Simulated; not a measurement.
# Ge4Hf2, PBE: a self-consistent calculation at fixed positions

Program: an electronic-structure code (development build), plane waves with its own PAW datasets. The cell is a known structure type with other elements put in, then strained and with its atoms displaced. It was generated, and needn't be a real material.

## Input

Lengths are in Å, energies in eV and positions fractional. Keys for the starting density, mixing and convergence are left out.

```yaml
crystal:
  lattice:
    - [3.974062, 0.002858, 0.052234]
    - [1.981384, -7.511588, -0.079375]
    - [-0.051838, -0.052983, -3.755952]
  atoms:
    - { symbol: Ge, position: [0.700017, 0.490273, 0.664443] }
    - { symbol: Ge, position: [0.216987, 0.522038, 0.289571] }
    - { symbol: Hf, position: [0.04171, 0.773937, 0.745342] }
    - { symbol: Hf, position: [0.89621, 0.224423, 0.192278] }
    - { symbol: Ge, position: [0.510557, 0.128537, 0.702566] }
    - { symbol: Ge, position: [0.529214, 0.880317, 0.179886] }
kpoints:
  mp_grid: { grid: [5, 3, 5], shift: [0.0, 0.5, 0.5] }
magnetization:
  spin_polarized: false
scf:
  occupations: { method: methfessel_paxton, width: 0.0172 }
  lower_state_search: "off"
hamiltonian:
  pseudopotentials: { kind: paw }
  xc: pbe
basis:
  ecutwfc: 420
```

## Result

- Free energy: -48623.9388 eV per cell, -8103.9898 eV per atom (its zero depends on the PAW datasets)
- Energy extrapolated to zero smearing: -48623.9388 eV per cell
- Valence electrons: 108
- k-points at the start of the run: 38
- Spin: not polarised

Electrons near each atom are the smooth valence density's integral over a sphere (radii in Å: Ge 1.40, Hf 1.40). The spheres may overlap, only waves up to 11 Å⁻¹ are summed, and the values aren't ionic charges.

| Atom | Electrons |
|---|---|
| Ge 1 | 13.25 |
| Ge 2 | 13.26 |
| Hf 3 | 24.06 |
| Hf 4 | 24.00 |
| Ge 5 | 13.13 |
| Ge 6 | 13.07 |

Long-wave Fourier components of the smooth valence density, as its integral over the cell times exp(-iG·r), in electrons:

| h k l | d, Å | Re | Im |
|---|---|---|---|
| 0 1 0 | 7.511 | 0.03 | 0.53 |
| 1 0 0 | 3.842 | 12.3 | 9.40 |
| 1 1 0 | 3.840 | 9.45 | 7.84 |
| 0 2 0 | 3.755 | -16.2 | -2.05 |
| 0 0 1 | 3.754 | -0.32 | 0.66 |
| 0 1 1 | 3.396 | -10.4 | -0.82 |
| 0 1 -1 | 3.321 | 29.8 | -2.92 |
| 1 -1 0 | 3.114 | -24.4 | -0.98 |
| 1 2 0 | 3.111 | -31.3 | -5.89 |
| 1 0 -1 | 2.731 | 5.79 | 3.15 |
| 1 1 -1 | 2.710 | 21.0 | -6.71 |
| 0 2 1 | 2.693 | -7.26 | 1.95 |
| 1 1 1 | 2.659 | -19.0 | -5.97 |
| 1 0 1 | 2.641 | 1.97 | 0.62 |

This state isn't known to be the ground state.
